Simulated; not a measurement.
# ZnI2, PBE: a self-consistent calculation at fixed positions

Program: an electronic-structure code (development build), plane waves with its own PAW datasets. The cell is a known structure type with other elements put in, then strained and with its atoms displaced. It was generated, and needn't be a real material.

## Input

Lengths are in Å, energies in eV and positions fractional. Keys for the starting density, mixing and convergence are left out.

```yaml
crystal:
  lattice:
    - [4.095695, -0.161926, 0.031638]
    - [-2.18808, 3.555402, -0.003768]
    - [0.051982, 0.022863, 6.868921]
  atoms:
    - { symbol: Zn, position: [0.999762, 0.006503, 0.996121] }
    - { symbol: I, position: [0.364049, 0.69743, 0.267154] }
    - { symbol: I, position: [0.693073, 0.378274, 0.743482] }
kpoints:
  mp_grid: { grid: [5, 5, 3], shift: [0.5, 0.0, 0.0] }
magnetization:
  spin_polarized: false
scf:
  occupations: { method: fermi_dirac }
  lower_state_search: "off"
hamiltonian:
  pseudopotentials: { kind: paw }
  xc: pbe
basis:
  ecutwfc: 420
```

## Result

- Free energy: -18346.0651 eV per cell, -6115.3550 eV per atom (its zero depends on the PAW datasets)
- Energy extrapolated to zero smearing: -18346.0650 eV per cell
- Valence electrons: 46
- k-points at the start of the run: 38
- Spin: not polarised

Electrons near each atom are the smooth valence density's integral over a sphere (radii in Å: Zn 1.40, I 1.40). The spheres may overlap, only waves up to 11 Å⁻¹ are summed, and the values aren't ionic charges.

| Atom | Electrons |
|---|---|
| Zn 1 | 10.85 |
| I 2 | 15.06 |
| I 3 | 15.06 |

Long-wave Fourier components of the smooth valence density, as the integral over the cell of the density times exp(-iG·r), in electrons:

| h k l | d, Å | Re | Im |
|---|---|---|---|
| 0 0 1 | 6.868 | 8.71 | 0.31 |
| 1 -1 0 | 3.650 | -1.32 | -0.22 |
| 0 1 0 | 3.466 | -2.87 | 2.51 |
| 0 0 2 | 3.434 | -13.3 | 1.93 |
| 1 0 0 | 3.403 | -2.36 | 2.06 |
| 1 -1 1 | 3.236 | 28.5 | 1.08 |
| 1 -1 -1 | 3.209 | -9.66 | -1.54 |
| 0 1 1 | 3.104 | 26.1 | -5.04 |
| 0 1 -1 | 3.085 | -7.78 | 2.83 |
| 1 0 1 | 3.070 | -8.04 | 3.81 |
| 1 0 -1 | 3.029 | 26.4 | -2.85 |
| 1 -1 2 | 2.514 | 12.9 | 0.66 |
| 1 -1 -2 | 2.489 | 17.0 | 1.15 |
| 0 1 2 | 2.449 | 13.9 | -1.93 |

This state isn't known to be the ground state.
